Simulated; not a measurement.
# Mg2FeMn3O8, r2SCAN: a self-consistent calculation at fixed positions

Program: an electronic-structure code (development build), plane waves with its own PAW datasets. The cell is a crystal's, with a point defect. It was generated, and needn't be a real material.

## Input

Lengths are in Å, energies in eV and positions fractional. Keys for the starting density, mixing and convergence are left out.

```yaml
crystal:
  lattice:
    - [0.045876, 5.823235, 0.017028]
    - [5.797481, 0.045876, -0.090544]
    - [2.995068, 2.920754, -4.64564]
  atoms:
    - { symbol: Mg, position: [0.01939, 0.009882, 0.990396] }
    - { symbol: Mg, position: [0.717014, 0.229456, 0.528843] }
    - { symbol: Fe, position: [0.882706, 0.614806, 0.7902] }
    - { symbol: Mn, position: [0.371563, 0.629967, 0.238001] }
    - { symbol: Mn, position: [0.375139, 0.608836, 0.763502] }
    - { symbol: Mn, position: [0.381773, 0.131949, 0.221351] }
    - { symbol: O, position: [0.62395, 0.373629, 0.252647] }
    - { symbol: O, position: [0.092093, 0.369098, 0.748468] }
    - { symbol: O, position: [0.111168, 0.391899, 0.258285] }
    - { symbol: O, position: [0.145354, 0.891052, 0.716463] }
    - { symbol: O, position: [0.104952, 0.853329, 0.275342] }
    - { symbol: O, position: [0.624998, 0.393668, 0.741233] }
    - { symbol: O, position: [0.591563, 0.886502, 0.283728] }
    - { symbol: O, position: [0.607569, 0.873924, 0.787396] }
  symmetry: { detect: false, time_reversal: true }
kpoints:
  mp_grid: { grid: [4, 4, 4], shift: [0.0, 0.0, 0.0] }
magnetization:
  spin_polarized: true
scf:
  occupations: { method: fermi_dirac, width: 0.0103 }
  lower_state_search: "off"
hamiltonian:
  pseudopotentials: { kind: paw }
  xc: r2scan
total_charge: -1
basis:
  ecutwfc: 500
```

## Result

- Free energy: -24597.1282 eV per cell, -1756.9377 eV per atom (its zero depends on the PAW datasets)
- Energy extrapolated to zero smearing: -24597.1270 eV per cell
- Valence electrons: 130
- k-points at the start of the run: 36
- Spin: collinear
- Total spin moment of the cell: about 0.4 μB

Electrons near each atom are the smooth valence density's integral over a sphere (radii in Å: Mg 1.40, Fe 1.40, Mn 1.40, O 0.95). The spheres may overlap, only waves up to 11 Å⁻¹ are summed, and the values aren't ionic charges. The spin moments are the program's own, from other spheres that don't overlap.

| Atom | Electrons | Spin moment, μB |
|---|---|---|
| Mg 1 | 10.28 | 0.00 |
| Mg 2 | 10.70 | 0.00 |
| Fe 3 | 15.63 | 3.70 |
| Mn 4 | 14.60 | -3.54 |
| Mn 5 | 14.52 | -3.55 |
| Mn 6 | 14.61 | 3.37 |
| O 7 | 5.76 | 0.12 |
| O 8 | 5.80 | 0.13 |
| O 9 | 5.72 | -0.08 |
| O 10 | 5.75 | 0.23 |
| O 11 | 5.75 | 0.07 |
| O 12 | 5.78 | 0.11 |
| O 13 | 5.74 | -0.03 |
| O 14 | 5.80 | -0.01 |

Long-wave Fourier components of the smooth valence density, as its integral over the cell times exp(-iG·r), in electrons:

| h k l | d, Å | Re | Im |
|---|---|---|---|
| 0 1 1 | 4.977 | -10.5 | -9.24 |
| 1 0 0 | 4.936 | -10.5 | -10.3 |
| 1 0 1 | 4.908 | -10.9 | 10.4 |
| 0 1 0 | 4.837 | -11.2 | 8.49 |
| 0 0 1 | 4.607 | 5.03 | 2.71 |
| 1 1 1 | 4.140 | -1.10 | -2.65 |
| 1 -1 0 | 4.075 | -4.36 | -2.33 |
| 1 1 2 | 3.108 | 13.1 | -6.76 |
| 1 -1 -1 | 3.094 | 13.6 | -1.87 |
| 1 1 0 | 3.052 | 12.7 | 0.19 |
| 1 -1 1 | 3.013 | 14.4 | -0.11 |
| 2 0 1 | 2.911 | 13.2 | 7.12 |
| 0 2 1 | 2.897 | 14.4 | -2.00 |
| 0 1 2 | 2.750 | 13.2 | -22.7 |

This state isn't known to be the ground state.
